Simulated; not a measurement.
# Cl4Pr2B4, PBE: a self-consistent calculation at fixed positions

Program: an electronic-structure code (development build), plane waves with its own PAW datasets. The cell is a known structure type with other elements put in, at an estimated volume. It was generated, and needn't be a real material.

## Input

Lengths are in Å, energies in eV and positions fractional. Keys for the starting density, mixing and convergence are left out.

```yaml
crystal:
  lattice:
    - [6.484129, 0.0, 0.0]
    - [0.0, 6.484129, 0.0]
    - [0.0, 0.0, 4.596668]
  atoms:
    - { symbol: Cl, position: [0.1601, 0.6601, 0.5] }
    - { symbol: Cl, position: [0.3399, 0.1601, 0.5] }
    - { symbol: Cl, position: [0.8399, 0.3399, 0.5] }
    - { symbol: Cl, position: [0.6601, 0.8399, 0.5] }
    - { symbol: Pr, position: [0.0, 0.0, 0.0] }
    - { symbol: Pr, position: [0.5, 0.5, 0.0] }
    - { symbol: B, position: [0.3618, 0.8618, 0.5] }
    - { symbol: B, position: [0.1382, 0.3618, 0.5] }
    - { symbol: B, position: [0.6382, 0.1382, 0.5] }
    - { symbol: B, position: [0.8618, 0.6382, 0.5] }
kpoints:
  mp_grid: { grid: [3, 3, 4], shift: [0.5, 0.5, 0.0] }
magnetization:
  spin_polarized: false
scf:
  occupations: { method: fermi_dirac }
  lower_state_search: "off"
hamiltonian:
  pseudopotentials: { kind: paw }
  xc: pbe
basis:
  ecutwfc: 420
```

## Result

- Free energy: -18793.9535 eV per cell, -1879.3953 eV per atom (its zero depends on the PAW datasets)
- Energy extrapolated to zero smearing: -18793.4178 eV per cell
- Valence electrons: 66
- k-points at the start of the run: 9
- Spin: not polarised

Electrons near each atom are the smooth valence density's integral over a sphere (radii in Å: Cl 1.28, Pr 1.40, B 1.15). The spheres may overlap, only waves up to 11 Å⁻¹ are summed, and the values aren't ionic charges.

| Atom | Electrons |
|---|---|
| Cl 1 | 6.63 |
| Cl 2 | 6.63 |
| Cl 3 | 6.63 |
| Cl 4 | 6.63 |
| Pr 5 | 10.36 |
| Pr 6 | 10.36 |
| B 7 | 3.05 |
| B 8 | 3.05 |
| B 9 | 3.05 |
| B 10 | 3.05 |

Long-wave Fourier components of the smooth valence density, as its integral over the cell times exp(-iG·r), in electrons:

| h k l | d, Å | Re | Im |
|---|---|---|---|
| 0 0 1 | 4.597 | -11.5 | 0.00 |
| 1 1 0 | 4.585 | 7.80 | 0.00 |
| 1 -1 0 | 4.585 | 7.80 | 0.00 |
| 1 1 1 | 3.246 | 19.1 | 0.00 |
| 1 1 -1 | 3.246 | 19.1 | 0.00 |
| 1 -1 1 | 3.246 | 19.1 | 0.00 |
| 1 -1 -1 | 3.246 | 19.1 | 0.00 |
| 0 2 0 | 3.242 | 5.08 | 0.00 |
| 2 0 0 | 3.242 | 5.08 | 0.00 |
| 1 2 0 | 2.900 | -5.67 | 0.00 |
| 1 -2 0 | 2.900 | 5.67 | 0.00 |
| 2 1 0 | 2.900 | 5.67 | 0.00 |
| 2 -1 0 | 2.900 | -5.67 | 0.00 |
| 0 2 1 | 2.649 | 15.0 | 0.00 |

This state isn't known to be the ground state.
